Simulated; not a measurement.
# InLu3N, a composed functional: a self-consistent calculation at fixed positions

Program: an electronic-structure code (development build), plane waves with its own PAW datasets. The cell is strained, with displaced atoms. It was generated, and needn't be a real material.

## Input

Lengths are in Å, energies in eV and positions fractional. Keys for the starting density, mixing and convergence are left out.

```yaml
crystal:
  lattice:
    - [4.799972, 0.109281, -0.035569]
    - [0.109281, 4.756726, -0.054194]
    - [-0.035569, -0.054194, 4.48612]
  atoms:
    - { symbol: In, position: [0.013625, 0.986496, 0.941056] }
    - { symbol: Lu, position: [0.51399, 0.497705, 0.979973] }
    - { symbol: Lu, position: [0.980398, 0.481882, 0.512019] }
    - { symbol: Lu, position: [0.492083, 0.018624, 0.483241] }
    - { symbol: "N", position: [0.540448, 0.47355, 0.516294] }
kpoints:
  mp_grid: { grid: [2, 2, 3], shift: [0, 0, 0] }
magnetization:
  spin_polarized: false
scf:
  occupations: { method: fermi_dirac }
hamiltonian:
  pseudopotentials: { kind: paw }
  xc: { preset: r2scan0, exx: 0.123 }
basis:
  ecutwfc: 500
```

## Result

The hybrid ran on the mesh above. Its free energy and density were then corrected to a 4×4×4 mesh, by adding the change that an r2SCAN run showed between the two meshes.

- Free energy: -50225.2919 eV per cell, -10045.0584 eV per atom (its zero depends on the PAW datasets)
- Valence electrons: 93
- k-points at the start of the run: 8
- Spin: not polarised

Electrons near each atom are the smooth valence density's integral over a sphere (radii in Å: In 1.40, Lu 1.40, N 1.02). The spheres may overlap, only waves up to 11 Å⁻¹ are summed, and the values aren't ionic charges.

| Atom | Electrons |
|---|---|
| In 1 | 11.64 |
| Lu 2 | 23.12 |
| Lu 3 | 23.07 |
| Lu 4 | 23.00 |
| N 5 | 5.05 |

Long-wave Fourier components of the smooth valence density, as its integral over the cell times exp(-iG·r), in electrons:

| h k l | d, Å | Re | Im |
|---|---|---|---|
| 1 0 0 | 4.796 | -15.0 | 3.61 |
| 0 1 0 | 4.752 | -15.0 | -5.00 |
| 0 0 1 | 4.485 | -15.5 | 6.09 |
| 1 1 0 | 3.455 | -5.59 | -4.82 |
| 1 -1 0 | 3.301 | -6.40 | -8.00 |
| 1 0 -1 | 3.300 | -6.29 | -4.93 |
| 0 1 -1 | 3.300 | -6.36 | 8.11 |
| 1 0 1 | 3.252 | -6.86 | 2.19 |
| 0 1 1 | 3.225 | -6.77 | 2.19 |
| 1 1 -1 | 2.774 | 51.0 | -3.61 |
| 1 1 1 | 2.702 | 51.2 | 7.12 |
| 1 -1 1 | 2.666 | 51.0 | 6.57 |
| 1 -1 -1 | 2.651 | 49.9 | -3.70 |
| 2 0 0 | 2.398 | 52.0 | 0.04 |

This state isn't known to be the ground state.
